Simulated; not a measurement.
# Li2Ca2Er2, PBE +U: a self-consistent calculation at fixed positions

Program: an electronic-structure code (development build), plane waves with its own PAW datasets. The cell is a known structure type with other elements put in, at an estimated volume. It was generated, and needn't be a real material.

## Input

Lengths are in Å, energies in eV and positions fractional. Keys for the starting density, mixing and convergence are left out.

```yaml
crystal:
  lattice:
    - [0.0, 5.23453336, 0.0]
    - [10.46906672, 0.0, 0.0]
    - [2.61726718, 2.61726718, -5.50969359]
  atoms:
    - { symbol: Li, position: [0.0, 0.0, 0.0] }
    - { symbol: Li, position: [0.0, 0.5, 0.0] }
    - { symbol: Ca, position: [0.25, 0.375, 0.5] }
    - { symbol: Ca, position: [0.25, 0.875, 0.5] }
    - { symbol: Er, position: [0.5, 0.25, 0.0], spin: 3.0 }
    - { symbol: Er, position: [0.5, 0.75, 0.0], spin: -3.0 }
kpoints:
  mp_grid: { grid: [4, 2, 3], shift: [0.5, 0.5, 0.0] }
magnetization:
  spin_polarized: true
scf:
  occupations: { method: fermi_dirac }
hamiltonian:
  pseudopotentials: { kind: paw }
  xc: pbe
  hubbard:
    projectors: all-electron-ortho-atomic
    sites: [{ species: Er, l: f, u_eff: 2.85 }]
basis:
  ecutwfc: 420
```

## Result

- Free energy: -28213.9312 eV per cell, -4702.3219 eV per atom (its zero depends on the PAW datasets)
- Energy extrapolated to zero smearing: -28213.7965 eV per cell
- Valence electrons: 70
- k-points at the start of the run: 12
- Spin: collinear
- Total spin moment of the cell: about 0.0 μB

Electrons near each atom are the smooth valence density's integral over a sphere (radii in Å: Li 1.40, Ca 1.40, Er 1.40). The spheres may overlap, only waves up to 11 Å⁻¹ are summed, and the values aren't ionic charges. The spin moments are the program's own, from other spheres that don't overlap.

| Atom | Electrons | Spin moment, μB |
|---|---|---|
| Li 1 | 2.37 | 0.00 |
| Li 2 | 2.37 | 0.00 |
| Ca 3 | 8.28 | 0.00 |
| Ca 4 | 8.28 | 0.00 |
| Er 5 | 19.88 | 2.11 |
| Er 6 | 19.88 | -2.11 |

Long-wave Fourier components of the smooth valence density, as its integral over the cell times exp(-iG·r), in electrons:

| h k l | d, Å | Re | Im |
|---|---|---|---|
| 0 0 1 | 5.510 | 26.8 | 0.00 |
| 0 2 1 | 4.728 | -31.3 | -14.6 |
| 1 0 0 | 4.728 | -31.3 | -14.6 |
| 1 0 1 | 4.728 | -31.3 | 14.6 |
| 0 2 0 | 4.728 | -31.3 | 14.6 |
| 1 2 1 | 3.701 | 23.6 | 0.00 |
| 1 -2 0 | 3.701 | 23.6 | 0.00 |
| 1 -2 -1 | 3.072 | 44.5 | 0.00 |
| 1 2 2 | 3.072 | 44.5 | 0.00 |
| 1 2 0 | 3.072 | 44.5 | 0.00 |
| 1 -2 1 | 3.072 | 44.5 | 0.00 |
| 0 2 2 | 3.007 | -25.8 | 10.9 |
| 1 0 -1 | 3.007 | -25.8 | 10.9 |
| 1 0 2 | 3.007 | -25.8 | -10.9 |

This state isn't known to be the ground state. An open f shell has many self-consistent states, and a run often ends in a higher one.
